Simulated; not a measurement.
# Yb4S5F, r2SCAN: a self-consistent calculation at fixed positions

Program: an electronic-structure code (development build), plane waves with its own PAW datasets. The system is an isolated atom, molecule or cluster in a periodic box.

## Input

Lengths are in Å, energies in eV and positions fractional. Keys for the starting density, mixing and convergence are left out.

```yaml
crystal:
  lattice:
    - [13.499321, 0.0, 0.0]
    - [0.0, 14.278786, 0.0]
    - [0.0, 0.0, 12.100454]
  atoms:
    - { symbol: Yb, position: [0.47001972, 0.486616562, 0.472678898] }
    - { symbol: S, position: [0.273830783, 0.55642514, 0.49330948] }
    - { symbol: S, position: [0.405034473, 0.329435281, 0.589756025] }
    - { symbol: S, position: [0.53030246, 0.672422531, 0.448340818] }
    - { symbol: S, position: [0.663616654, 0.447466666, 0.547550241] }
    - { symbol: S, position: [0.465477661, 0.551892238, 0.694513145] }
    - { symbol: Yb, position: [0.726169217, 0.604292785, 0.428684037] }
    - { symbol: F, position: [0.404574615, 0.564073925, 0.305486855] }
    - { symbol: Yb, position: [0.598397194, 0.258882641, 0.571640491] }
    - { symbol: Yb, position: [0.524870881, 0.741117359, 0.669514388] }
kpoints:
  mp_grid: { grid: [1, 1, 1], shift: [0.0, 0.0, 0.0] }
magnetization:
  spin_polarized: false
scf:
  occupations: { method: fermi_dirac }
  lower_state_search: standard
hamiltonian:
  pseudopotentials: { kind: paw }
  xc: r2scan
basis:
  ecutwfc: 500
```

## Result

- Free energy: -60563.0578 eV per cell, -6056.3058 eV per atom (its zero depends on the PAW datasets)
- Energy extrapolated to zero smearing: -60562.7216 eV per cell
- Valence electrons: 133
- k-points at the start of the run: 1
- Spin: not polarised

Electrons near each atom are the smooth valence density's integral over a sphere (radii in Å: Yb 1.40, S 1.32, F 0.96). The spheres may overlap, only waves up to 11 Å⁻¹ are summed, and the values aren't ionic charges.

| Atom | Electrons |
|---|---|
| Yb 1 | 21.86 |
| S 2 | 4.89 |
| S 3 | 5.12 |
| S 4 | 5.19 |
| S 5 | 5.25 |
| S 6 | 5.06 |
| Yb 7 | 21.96 |
| F 8 | 6.61 |
| Yb 9 | 21.95 |
| Yb 10 | 21.94 |

Long-wave Fourier components of the smooth valence density, as its integral over the cell times exp(-iG·r), in electrons:

| h k l | d, Å | Re | Im |
|---|---|---|---|
| 0 1 0 | 14.279 | -73.8 | 16.9 |
| 1 0 0 | 13.499 | -94.5 | 26.6 |
| 0 0 1 | 12.101 | -102 | 17.8 |
| 1 1 0 | 9.809 | 44.1 | -16.3 |
| 1 -1 0 | 9.809 | 49.5 | 0.61 |
| 0 1 1 | 9.232 | 61.2 | 5.12 |
| 0 1 -1 | 9.232 | 57.7 | -12.0 |
| 1 0 1 | 9.010 | 66.8 | -48.0 |
| 1 0 -1 | 9.010 | 71.0 | -1.55 |
| 1 1 1 | 7.620 | -31.8 | 9.72 |
| 1 1 -1 | 7.620 | -37.3 | 1.63 |
| 1 -1 1 | 7.620 | -47.1 | 4.25 |
| 1 -1 -1 | 7.620 | -29.0 | 21.3 |
| 0 2 0 | 7.139 | -4.61 | -25.6 |

This state isn't known to be the ground state.
